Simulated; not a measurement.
# Rh2LaK, PBE with spin-orbit coupling: a self-consistent calculation at fixed positions

Program: an electronic-structure code (development build), plane waves with its own PAW datasets. The cell is a known structure type with other elements put in, then strained and with its atoms displaced. It was generated, and needn't be a real material.

## Input

Lengths are in Å, energies in eV and positions fractional. Keys for the starting density, mixing and convergence are left out.

```yaml
crystal:
  lattice:
    - [4.070208, 0.02426, 0.035252]
    - [-2.014094, 3.602663, -0.022302]
    - [-1.967684, 1.183547, 6.853113]
  atoms:
    - { symbol: Rh, position: [0.238672, 0.717219, 0.721935] }
    - { symbol: Rh, position: [0.747972, 0.224469, 0.301529] }
    - { symbol: La, position: [0.512205, 0.498545, 0.515403] }
    - { symbol: K, position: [0.029395, 0.974961, 0.005297] }
kpoints:
  mp_grid: { grid: [5, 5, 3], shift: [0.0, 0.0, 0.5] }
magnetization:
  noncollinear: true
  spin_orbit: true
scf:
  occupations: { method: gaussian, width: 0.0818 }
hamiltonian:
  pseudopotentials: { kind: paw_fr }
  xc: pbe
basis:
  ecutwfc: 420
```

## Result

- Free energy: -20601.1056 eV per cell, -5150.2764 eV per atom (its zero depends on the PAW datasets)
- Energy extrapolated to zero smearing: -20601.0991 eV per cell
- Valence electrons: 54
- k-points at the start of the run: 38
- Spin: spinor wavefunctions, with every site's spin moment under 0.01 μB

Electrons near each atom are the smooth valence density's integral over a sphere (radii in Å: Rh 1.40, La 1.40, K 1.40). The spheres may overlap, only waves up to 11 Å⁻¹ are summed, and the values aren't ionic charges.

| Atom | Electrons |
|---|---|
| Rh 1 | 16.27 |
| Rh 2 | 16.22 |
| La 3 | 8.52 |
| K 4 | 7.95 |

Long-wave Fourier components of the smooth valence density, as its integral over the cell times exp(-iG·r), in electrons:

| h k l | d, Å | Re | Im |
|---|---|---|---|
| 0 0 1 | 6.872 | -8.72 | 1.16 |
| 0 1 0 | 3.562 | -0.06 | 0.77 |
| 1 0 0 | 3.520 | 1.23 | -0.63 |
| 1 -1 -1 | 3.468 | 6.25 | -2.17 |
| 0 0 2 | 3.436 | -10.2 | 1.73 |
| 0 1 1 | 3.408 | -12.3 | -2.25 |
| 1 -1 0 | 3.355 | -13.2 | 1.05 |
| 1 0 -1 | 3.354 | -12.5 | -3.38 |
| 0 1 -1 | 2.963 | 28.9 | 6.65 |
| 1 0 1 | 2.951 | 29.1 | -2.39 |
| 1 -1 -2 | 2.889 | 26.7 | -0.81 |
| 0 1 2 | 2.714 | 11.2 | 1.40 |
| 1 -1 1 | 2.703 | 5.90 | -2.15 |
| 1 0 -2 | 2.678 | 10.0 | 0.79 |

This state isn't known to be the ground state.
